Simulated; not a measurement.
# Nb2Cu4, PBE +U: a self-consistent calculation at fixed positions

Program: an electronic-structure code (development build), plane waves with its own PAW datasets. The cell is a known structure type with other elements put in, at an estimated volume. It was generated, and needn't be a real material.

## Input

Lengths are in Å, energies in eV and positions fractional. Keys for the starting density, mixing and convergence are left out.

```yaml
crystal:
  lattice:
    - [0.0, 3.534454, 3.534454]
    - [3.534454, 0.0, 3.534454]
    - [3.534454, 3.534454, 0.0]
  atoms:
    - { symbol: Nb, position: [0.0, 0.0, 0.0], spin: 1.0 }
    - { symbol: Nb, position: [0.25, 0.25, 0.25], spin: 1.0 }
    - { symbol: Cu, position: [0.625, 0.625, 0.625], spin: 1.0 }
    - { symbol: Cu, position: [0.125, 0.625, 0.625], spin: 1.0 }
    - { symbol: Cu, position: [0.625, 0.625, 0.125], spin: 1.0 }
    - { symbol: Cu, position: [0.625, 0.125, 0.625], spin: 1.0 }
kpoints:
  mp_grid: { grid: [5, 5, 5], shift: [0.0, 0.0, 0.0] }
magnetization:
  spin_polarized: true
scf:
  occupations: { method: cold, width: 0.0114 }
hamiltonian:
  pseudopotentials: { kind: paw }
  xc: pbe
  hubbard:
    sites: [{ species: Cu, l: d, u_eff: 4.13 }]
    projectors: all-electron-ortho-atomic
basis:
  ecutwfc: 420
```

## Result

- Free energy: -35602.4724 eV per cell, -5933.7454 eV per atom (its zero depends on the PAW datasets)
- Energy extrapolated to zero smearing: -35602.4724 eV per cell
- Valence electrons: 102
- k-points at the start of the run: 10
- Spin: collinear
- Total spin moment of the cell: about 2.2 μB

Electrons near each atom are the smooth valence density's integral over a sphere (radii in Å: Nb 1.40, Cu 1.40). The spheres may overlap, only waves up to 11 Å⁻¹ are summed, and the values aren't ionic charges. The spin moments are the program's own, from other spheres that don't overlap.

| Atom | Electrons | Spin moment, μB |
|---|---|---|
| Nb 1 | 10.96 | 0.72 |
| Nb 2 | 10.96 | 0.72 |
| Cu 3 | 18.84 | 0.05 |
| Cu 4 | 18.84 | 0.05 |
| Cu 5 | 18.84 | 0.05 |
| Cu 6 | 18.84 | 0.05 |

Long-wave Fourier components of the smooth valence density, as its integral over the cell times exp(-iG·r), in electrons:

| h k l | d, Å | Re | Im |
|---|---|---|---|
| 0 1 0 | 4.081 | -14.2 | 14.2 |
| 1 0 0 | 4.081 | -14.2 | 14.2 |
| 0 0 1 | 4.081 | -14.2 | 14.2 |
| 1 1 1 | 4.081 | -14.2 | -14.2 |
| 1 -1 0 | 2.499 | 10.6 | 0.00 |
| 0 1 -1 | 2.499 | 10.6 | 0.00 |
| 1 0 -1 | 2.499 | 10.6 | 0.00 |
| 1 2 1 | 2.499 | 10.6 | 0.00 |
| 2 1 1 | 2.499 | 10.6 | 0.00 |
| 1 1 2 | 2.499 | 10.6 | 0.00 |
| 0 2 1 | 2.131 | 21.0 | 21.0 |
| 2 0 1 | 2.131 | 21.0 | 21.0 |
| 1 2 0 | 2.131 | 21.0 | 21.0 |
| 2 1 0 | 2.131 | 21.0 | 21.0 |

This state isn't known to be the ground state.
